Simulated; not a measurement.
# Ag3Bi3Se6, PBE: a self-consistent calculation at fixed positions

Program: an electronic-structure code (development build), plane waves with its own PAW datasets. The cell is strained, with displaced atoms. It was generated, and needn't be a real material.

## Input

Lengths are in Å, energies in eV and positions fractional. Keys for the starting density, mixing and convergence are left out.

```yaml
crystal:
  lattice:
    - [4.144992, -0.027464, 0.011184]
    - [-2.096281, 3.513537, -0.014305]
    - [0.05263, -0.047343, 19.676149]
  atoms:
    - { symbol: Ag, position: [0.967002, 0.029954, 0.008758] }
    - { symbol: Bi, position: [0.01062, 0.049246, 0.491058] }
    - { symbol: Ag, position: [0.38039, 0.731079, 0.679523] }
    - { symbol: Ag, position: [0.648095, 0.310277, 0.325818] }
    - { symbol: Bi, position: [0.2976, 0.628679, 0.169994] }
    - { symbol: Bi, position: [0.684864, 0.332871, 0.836848] }
    - { symbol: Se, position: [0.931338, 0.98345, 0.247027] }
    - { symbol: Se, position: [0.967762, 0.026361, 0.747122] }
    - { symbol: Se, position: [0.319268, 0.677748, 0.9344] }
    - { symbol: Se, position: [0.643332, 0.324556, 0.079838] }
    - { symbol: Se, position: [0.357423, 0.751303, 0.409815] }
    - { symbol: Se, position: [0.641409, 0.322171, 0.587067] }
kpoints:
  mp_grid: { grid: [5, 5, 1], shift: [0.0, 0.0, 0.5] }
magnetization:
  spin_polarized: false
scf:
  occupations: { method: fermi_dirac }
  lower_state_search: "off"
hamiltonian:
  pseudopotentials: { kind: paw }
  xc: pbe
basis:
  ecutwfc: 420
```

## Result

- Free energy: -92777.5912 eV per cell, -7731.4659 eV per atom (its zero depends on the PAW datasets)
- Energy extrapolated to zero smearing: -92777.5676 eV per cell
- Valence electrons: 198
- k-points at the start of the run: 13
- Spin: not polarised

Electrons near each atom are the smooth valence density's integral over a sphere (radii in Å: Ag 1.40, Bi 1.40, Se 1.40). The spheres may overlap, only waves up to 11 Å⁻¹ are summed, and the values aren't ionic charges.

| Atom | Electrons |
|---|---|
| Ag 1 | 18.02 |
| Bi 2 | 12.67 |
| Ag 3 | 18.00 |
| Ag 4 | 18.00 |
| Bi 5 | 12.73 |
| Bi 6 | 12.66 |
| Se 7 | 15.11 |
| Se 8 | 15.09 |
| Se 9 | 14.98 |
| Se 10 | 15.04 |
| Se 11 | 15.07 |
| Se 12 | 14.92 |

Long-wave Fourier components of the smooth valence density, as the integral over the cell of the density times exp(-iG·r), in electrons:

| h k l | d, Å | Re | Im |
|---|---|---|---|
| 0 0 1 | 19.676 | 3.65 | -3.42 |
| 0 0 2 | 9.838 | -2.43 | -1.68 |
| 0 0 3 | 6.559 | 21.6 | -5.68 |
| 0 0 4 | 4.919 | 10.6 | 3.11 |
| 0 0 5 | 3.935 | 0.03 | -1.06 |
| 1 -1 0 | 3.587 | -8.33 | 10.8 |
| 1 0 0 | 3.546 | -7.06 | 9.49 |
| 1 -1 1 | 3.534 | 0.03 | 4.61 |
| 1 -1 -1 | 3.525 | 13.9 | 7.06 |
| 0 1 0 | 3.499 | 12.7 | -5.22 |
| 1 0 1 | 3.491 | 16.8 | -0.52 |
| 1 0 -1 | 3.488 | 5.66 | 2.19 |
| 0 1 -1 | 3.448 | 3.79 | -2.18 |
| 0 1 1 | 3.443 | -8.36 | -0.06 |

This state isn't known to be the ground state.
